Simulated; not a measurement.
# Cl4Be2, PBE: a self-consistent calculation at fixed positions

Program: an electronic-structure code (development build), plane waves with its own PAW datasets. The cell is strained, with displaced atoms. It was generated, and needn't be a real material.

## Input

Lengths are in Å, energies in eV and positions fractional. Keys for the starting density, mixing and convergence are left out.

```yaml
crystal:
  lattice:
    - [-0.040883, -0.045354, 5.116685]
    - [5.236761, -0.027816, -0.041337]
    - [2.613014, 4.660979, -2.621558]
  atoms:
    - { symbol: Cl, position: [0.120821, 0.090419, 0.228231] }
    - { symbol: Cl, position: [0.897699, 0.907171, 0.783763] }
    - { symbol: Cl, position: [0.399582, 0.310675, 0.781402] }
    - { symbol: Cl, position: [0.603686, 0.686142, 0.224423] }
    - { symbol: Be, position: [0.25551, 0.997732, 0.007692] }
    - { symbol: Be, position: [0.756944, 0.982411, 0.022031] }
kpoints:
  mp_grid: { grid: [4, 4, 4], shift: [0.0, 0.5, 0.0] }
magnetization:
  spin_polarized: false
scf:
  occupations: { method: fermi_dirac }
  lower_state_search: "off"
hamiltonian:
  pseudopotentials: { kind: paw }
  xc: pbe
basis:
  ecutwfc: 420
```

## Result

- Free energy: -4511.6478 eV per cell, -751.9413 eV per atom (its zero depends on the PAW datasets)
- Energy extrapolated to zero smearing: -4511.6478 eV per cell
- Valence electrons: 32
- k-points at the start of the run: 32
- Spin: not polarised

Electrons near each atom are the smooth valence density's integral over a sphere (radii in Å: Cl 1.28, Be 1.31). The spheres may overlap, only waves up to 11 Å⁻¹ are summed, and the values aren't ionic charges.

| Atom | Electrons |
|---|---|
| Cl 1 | 6.38 |
| Cl 2 | 6.37 |
| Cl 3 | 6.35 |
| Cl 4 | 6.40 |
| Be 5 | 3.19 |
| Be 6 | 3.03 |

Long-wave Fourier components of the smooth valence density, as its integral over the cell times exp(-iG·r), in electrons:

| h k l | d, Å | Re | Im |
|---|---|---|---|
| 0 0 1 | 4.651 | 5.96 | -0.27 |
| 0 1 0 | 4.585 | 6.95 | 0.15 |
| 0 1 1 | 4.542 | 6.83 | -0.03 |
| 1 0 -1 | 4.517 | 0.30 | -0.23 |
| 1 0 0 | 4.449 | -0.38 | -0.39 |
| 1 -1 -1 | 3.689 | -0.50 | -0.08 |
| 1 1 0 | 3.630 | 0.31 | -0.14 |
| 1 -1 -2 | 2.898 | -12.6 | -0.18 |
| 1 1 -1 | 2.891 | 12.6 | 0.00 |
| 1 -1 0 | 2.883 | 12.3 | -0.57 |
| 1 1 1 | 2.834 | -12.1 | 0.62 |
| 0 1 -1 | 2.681 | -1.05 | 0.16 |
| 1 0 -2 | 2.673 | 0.17 | 0.00 |
| 0 1 2 | 2.655 | -1.00 | 0.18 |

This state isn't known to be the ground state.
